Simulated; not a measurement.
# Pd5Eu, PBE: a self-consistent calculation at fixed positions

Program: an electronic-structure code (development build), plane waves with its own PAW datasets. The cell is a known structure type with other elements put in, then strained and with its atoms displaced. It was generated, and needn't be a real material.

## Input

Lengths are in Å, energies in eV and positions fractional. Keys for the starting density, mixing and convergence are left out.

```yaml
crystal:
  lattice:
    - [5.22829, -0.201384, -0.005284]
    - [-2.788549, 4.455135, -0.06428]
    - [-0.004335, -0.063402, 4.426644]
  atoms:
    - { symbol: Pd, position: [0.34395, 0.711906, 0.006896] }
    - { symbol: Pd, position: [0.703751, 0.339961, 0.980432] }
    - { symbol: Eu, position: [0.022019, 0.011979, 0.980641] }
    - { symbol: Pd, position: [0.482983, 0.019367, 0.516678] }
    - { symbol: Pd, position: [0.47758, 0.509347, 0.505489] }
    - { symbol: Pd, position: [0.980431, 0.489868, 0.476225] }
kpoints:
  mp_grid: { grid: [4, 4, 4], shift: [0.5, 0.5, 0.0] }
magnetization:
  spin_polarized: false
scf:
  occupations: { method: fermi_dirac }
  lower_state_search: "off"
hamiltonian:
  pseudopotentials: { kind: paw }
  xc: pbe
basis:
  ecutwfc: 420
```

## Result

- Free energy: -43625.8110 eV per cell, -7270.9685 eV per atom (its zero depends on the PAW datasets)
- Energy extrapolated to zero smearing: -43625.3156 eV per cell
- Valence electrons: 107
- k-points at the start of the run: 32
- Spin: not polarised

Electrons near each atom are the smooth valence density's integral over a sphere (radii in Å: Pd 1.40, Eu 1.40). The spheres may overlap, only waves up to 11 Å⁻¹ are summed, and the values aren't ionic charges.

| Atom | Electrons |
|---|---|
| Pd 1 | 17.53 |
| Pd 2 | 17.60 |
| Eu 3 | 14.75 |
| Pd 4 | 17.71 |
| Pd 5 | 17.44 |
| Pd 6 | 17.70 |

Long-wave Fourier components of the smooth valence density, as its integral over the cell times exp(-iG·r), in electrons:

| h k l | d, Å | Re | Im |
|---|---|---|---|
| 1 -1 0 | 4.635 | -21.6 | -2.38 |
| 0 0 1 | 4.425 | -1.88 | 2.55 |
| 0 1 0 | 4.343 | -13.3 | -0.92 |
| 1 0 0 | 4.324 | -14.2 | -1.70 |
| 1 -1 1 | 3.221 | 7.49 | 1.86 |
| 1 -1 -1 | 3.181 | 4.01 | -1.33 |
| 0 1 -1 | 3.147 | 10.8 | -0.81 |
| 1 0 -1 | 3.121 | 12.9 | 3.96 |
| 1 0 1 | 3.065 | 10.2 | -0.76 |
| 0 1 1 | 3.054 | 14.2 | 5.42 |
| 1 -2 0 | 2.620 | 18.1 | -2.71 |
| 2 -1 0 | 2.608 | 17.4 | -6.29 |
| 1 1 0 | 2.451 | 16.3 | -8.42 |
| 2 -2 0 | 2.318 | 30.4 | 7.58 |

This state isn't known to be the ground state.
